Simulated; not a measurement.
# Tm2O2I, r2SCAN +U with spin-orbit coupling: a self-consistent calculation at fixed positions

Program: an electronic-structure code (development build), plane waves with its own PAW datasets. The cell is a crystal's, with a point defect. It was generated, and needn't be a real material.

## Input

Lengths are in Å, energies in eV and positions fractional. Keys for the starting density, mixing and convergence are left out.

```yaml
crystal:
  lattice:
    - [3.90694, 0.000595, 0.002899]
    - [0.000595, 3.912466, -0.001331]
    - [0.006836, -0.003138, 9.216971]
  atoms:
    - { symbol: Tm, position: [0.952581, 0.471138, 0.127173], spin: 2, spin_axis: [0.00074, -0.00034, 1.0] }
    - { symbol: Tm, position: [0.491965, 0.028413, 0.88749], spin: -2, spin_axis: [0.00074, -0.00034, 1.0] }
    - { symbol: O, position: [0.998263, 0.928448, 0.991894] }
    - { symbol: O, position: [0.461276, 0.496441, 0.982254] }
    - { symbol: I, position: [0.472, 0.034878, 0.32637] }
kpoints:
  mp_grid: { grid: [5, 5, 2], shift: [0.0, 0.0, 0.5] }
magnetization:
  noncollinear: true
  spin_orbit: true
scf:
  occupations: { method: methfessel_paxton, width: 0.0591 }
hamiltonian:
  pseudopotentials: { kind: paw_fr }
  xc: r2scan
  hubbard:
    sites: [{ species: Tm, l: f, u_eff: 3.05 }]
    projectors: all-electron-ortho-atomic
basis:
  ecutwfc: 500
```

## Result

- Free energy: -34460.8951 eV per cell, -6892.1790 eV per atom (its zero depends on the PAW datasets)
- Energy extrapolated to zero smearing: -34460.8937 eV per cell
- Valence electrons: 75
- k-points at the start of the run: 50
- Spin: spinor wavefunctions
- Total spin moment of the cell: about (0.0, 0.0, -0.4) μB

Electrons near each atom are the smooth valence density's integral over a sphere (radii in Å: Tm 1.40, O 0.95, I 1.40). The spheres may overlap, only waves up to 11 Å⁻¹ are summed, and the values aren't ionic charges. The spin moments are the program's own, under a smooth weight round each atom that overlaps its neighbours', so an atom can show some of a neighbour's spin and they needn't add up to the total.

| Atom | Electrons | Spin moment (x, y, z), μB |
|---|---|---|
| Tm 1 | 20.79 | 0.00, 0.00, 1.56 |
| Tm 2 | 21.01 | 0.00, 0.01, -1.74 |
| O 3 | 5.77 | 0.00, 0.00, -0.02 |
| O 4 | 5.79 | 0.00, 0.00, -0.05 |
| I 5 | 15.16 | 0.00, 0.00, -0.01 |

Eigenvalues of the Hubbard occupation matrices (spin and orbital together):

- Tm 1 4f: 0.01 0.34 1.00 1.00 1.00 1.00 1.00 1.00 1.00 1.00 1.00 1.00 1.00 1.00
- Tm 2 4f: 0.02 0.17 1.00 1.00 1.00 1.00 1.00 1.00 1.00 1.00 1.00 1.00 1.00 1.00

Long-wave Fourier components of the smooth valence density, as its integral over the cell times exp(-iG·r), in electrons:

| h k l | d, Å | Re | Im |
|---|---|---|---|
| 0 0 1 | 9.217 | 36.0 | -14.7 |
| 0 0 2 | 4.609 | 5.76 | 12.4 |
| 0 1 0 | 3.913 | 11.5 | -6.91 |
| 1 0 0 | 3.907 | -12.7 | 0.99 |
| 0 1 -1 | 3.602 | -2.00 | -13.8 |
| 0 1 1 | 3.600 | -7.32 | 11.3 |
| 1 0 1 | 3.599 | 6.39 | -10.3 |
| 1 0 -1 | 3.595 | 1.37 | 15.6 |
| 0 0 3 | 3.072 | -0.78 | 6.59 |
| 0 1 -2 | 2.984 | -4.72 | -35.3 |
| 1 0 2 | 2.982 | 10.2 | -39.3 |
| 0 1 2 | 2.982 | -1.71 | 40.8 |
| 1 0 -2 | 2.978 | -3.96 | 38.8 |
| 1 1 0 | 2.765 | -29.3 | -1.50 |

This state isn't known to be the ground state. An open f shell has many self-consistent states, and a run often ends in a higher one.
